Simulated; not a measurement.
# KAuF6, PBE: a self-consistent calculation at fixed positions

Program: an electronic-structure code (development build), plane waves with its own PAW datasets. The cell matches entry 1510146 of the Crystallography Open Database, at 1.009 times its volume per atom.

## Input

Lengths are in Å, energies in eV and positions fractional. Keys for the starting density, mixing and convergence are left out.

```yaml
crystal:
  lattice:
    - [3.758801, 2.170146, 2.445357]
    - [-3.758801, 2.170146, 2.445357]
    - [0.0, -4.340292, 2.445357]
  atoms:
    - { symbol: K, position: [0.5, 0.5001, 0.5] }
    - { symbol: Au, position: [0.0, 0.0, 0.0] }
    - { symbol: F, position: [0.2787, 0.2787, 0.9493] }
    - { symbol: F, position: [0.9493, 0.2787, 0.2787] }
    - { symbol: F, position: [0.2787, 0.9493, 0.2787] }
    - { symbol: F, position: [0.0507, 0.7213, 0.7213] }
    - { symbol: F, position: [0.7213, 0.7213, 0.0507] }
    - { symbol: F, position: [0.7213, 0.0507, 0.7213] }
kpoints:
  mp_grid: { grid: [4, 4, 4], shift: [0.0, 0.0, 0.0] }
magnetization:
  spin_polarized: false
scf:
  occupations: { method: fermi_dirac }
  lower_state_search: "off"
hamiltonian:
  pseudopotentials: { kind: paw }
  xc: pbe
basis:
  ecutwfc: 420
```

## Result

- Free energy: -19532.6208 eV per cell, -2441.5776 eV per atom (its zero depends on the PAW datasets)
- Energy extrapolated to zero smearing: -19532.6208 eV per cell
- Valence electrons: 70
- k-points at the start of the run: 24
- Spin: not polarised

Electrons near each atom are the smooth valence density's integral over a sphere (radii in Å: K 1.40, Au 1.40, F 0.96). The spheres may overlap, only waves up to 11 Å⁻¹ are summed, and the values aren't ionic charges.

| Atom | Electrons |
|---|---|
| K 1 | 7.82 |
| Au 2 | 18.92 |
| F 3 | 6.69 |
| F 4 | 6.69 |
| F 5 | 6.69 |
| F 6 | 6.69 |
| F 7 | 6.69 |
| F 8 | 6.69 |

Long-wave Fourier components of the smooth valence density, as the integral over the cell of the density times exp(-iG·r), in electrons:

| h k l | d, Å | Re | Im |
|---|---|---|---|
| 0 0 1 | 4.869 | 15.8 | 0.00 |
| 1 0 0 | 4.869 | 15.8 | 0.00 |
| 0 1 0 | 4.869 | 15.8 | 0.00 |
| 1 0 -1 | 3.759 | 19.8 | 0.00 |
| 1 -1 0 | 3.759 | 19.8 | 0.00 |
| 0 1 -1 | 3.759 | 19.8 | 0.00 |
| 0 1 1 | 3.196 | 9.81 | 0.00 |
| 1 1 0 | 3.196 | 9.81 | 0.00 |
| 1 0 1 | 3.196 | 9.81 | 0.00 |
| 1 -1 -1 | 2.975 | 18.2 | 0.00 |
| 1 1 -1 | 2.975 | 18.2 | 0.00 |
| 1 -1 1 | 2.975 | 18.2 | 0.00 |
| 1 1 1 | 2.445 | -23.4 | 0.00 |
| 0 0 2 | 2.435 | 3.01 | 0.00 |

This state isn't known to be the ground state.
